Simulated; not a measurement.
# B5Ni3Er2, a composed functional: a self-consistent calculation at fixed positions

Program: an electronic-structure code (development build), plane waves with its own PAW datasets. The cell is a crystal's, with a point defect. It was generated, and needn't be a real material.

## Input

Lengths are in Å, energies in eV and positions fractional. Keys for the starting density, mixing and convergence are left out.

```yaml
crystal:
  lattice:
    - [3.858811, 4.371283, -0.00019]
    - [3.853068, -4.36616, -0.023919]
    - [0.010838, -0.009517, -3.467421]
  atoms:
    - { symbol: B, position: [0.343652, 0.337231, 0.5239] }
    - { symbol: Ni, position: [0.990908, 0.997466, 0.472745] }
    - { symbol: B, position: [0.382734, 0.072992, 0.510049] }
    - { symbol: B, position: [0.602273, 0.903343, 0.492677] }
    - { symbol: B, position: [0.084802, 0.390193, 0.522543] }
    - { symbol: B, position: [0.935006, 0.596986, 0.469174] }
    - { symbol: Ni, position: [0.214278, 0.235482, 0.991683] }
    - { symbol: Ni, position: [0.764064, 0.777782, 0.983534] }
    - { symbol: Er, position: [0.252016, 0.760821, 0.99974] }
    - { symbol: Er, position: [0.727391, 0.289669, 0.010243] }
kpoints:
  mp_grid: { grid: [3, 3, 5], shift: [0.5, 0.5, 0.0] }
magnetization:
  spin_polarized: false
scf:
  occupations: { method: fermi_dirac }
  lower_state_search: "off"
hamiltonian:
  pseudopotentials: { kind: paw }
  xc:
    exchange: { pbe: { weight: 1.0, kappa: 0.724, mu: 0.1229 } }
    correlation: { pbe: { weight: 1.0, beta: 0.051 } }
basis:
  ecutwfc: 420
```

## Result

- Free energy: -42107.6271 eV per cell, -4210.7627 eV per atom (its zero depends on the PAW datasets)
- Energy extrapolated to zero smearing: -42107.0617 eV per cell
- Valence electrons: 113
- k-points at the start of the run: 23
- Spin: not polarised

Electrons near each atom are the smooth valence density's integral over a sphere (radii in Å: B 1.15, Ni 1.38, Er 1.40). The spheres may overlap, only waves up to 11 Å⁻¹ are summed, and the values aren't ionic charges.

| Atom | Electrons |
|---|---|
| B 1 | 3.51 |
| Ni 2 | 17.97 |
| B 3 | 3.28 |
| B 4 | 2.84 |
| B 5 | 3.46 |
| B 6 | 2.96 |
| Ni 7 | 18.48 |
| Ni 8 | 17.90 |
| Er 9 | 20.18 |
| Er 10 | 20.08 |

Long-wave Fourier components of the smooth valence density, as its integral over the cell times exp(-iG·r), in electrons:

| h k l | d, Å | Re | Im |
|---|---|---|---|
| 1 0 0 | 5.786 | 18.0 | -1.38 |
| 0 1 0 | 5.778 | 16.5 | -1.26 |
| 1 -1 0 | 4.369 | 11.5 | -3.51 |
| 1 1 0 | 3.856 | 11.2 | -1.44 |
| 0 0 1 | 3.467 | 37.9 | -1.00 |
| 0 1 1 | 2.984 | -12.8 | -0.62 |
| 1 0 1 | 2.975 | -10.0 | -1.34 |
| 1 0 -1 | 2.973 | -11.8 | 2.87 |
| 0 1 -1 | 2.962 | -10.7 | 2.92 |
| 2 0 0 | 2.893 | -38.1 | -4.48 |
| 0 2 0 | 2.889 | -37.4 | 12.7 |
| 2 -1 0 | 2.726 | 22.2 | 3.05 |
| 1 -2 0 | 2.723 | 21.5 | 4.32 |
| 1 -1 -1 | 2.723 | -11.8 | -4.54 |

This state isn't known to be the ground state.
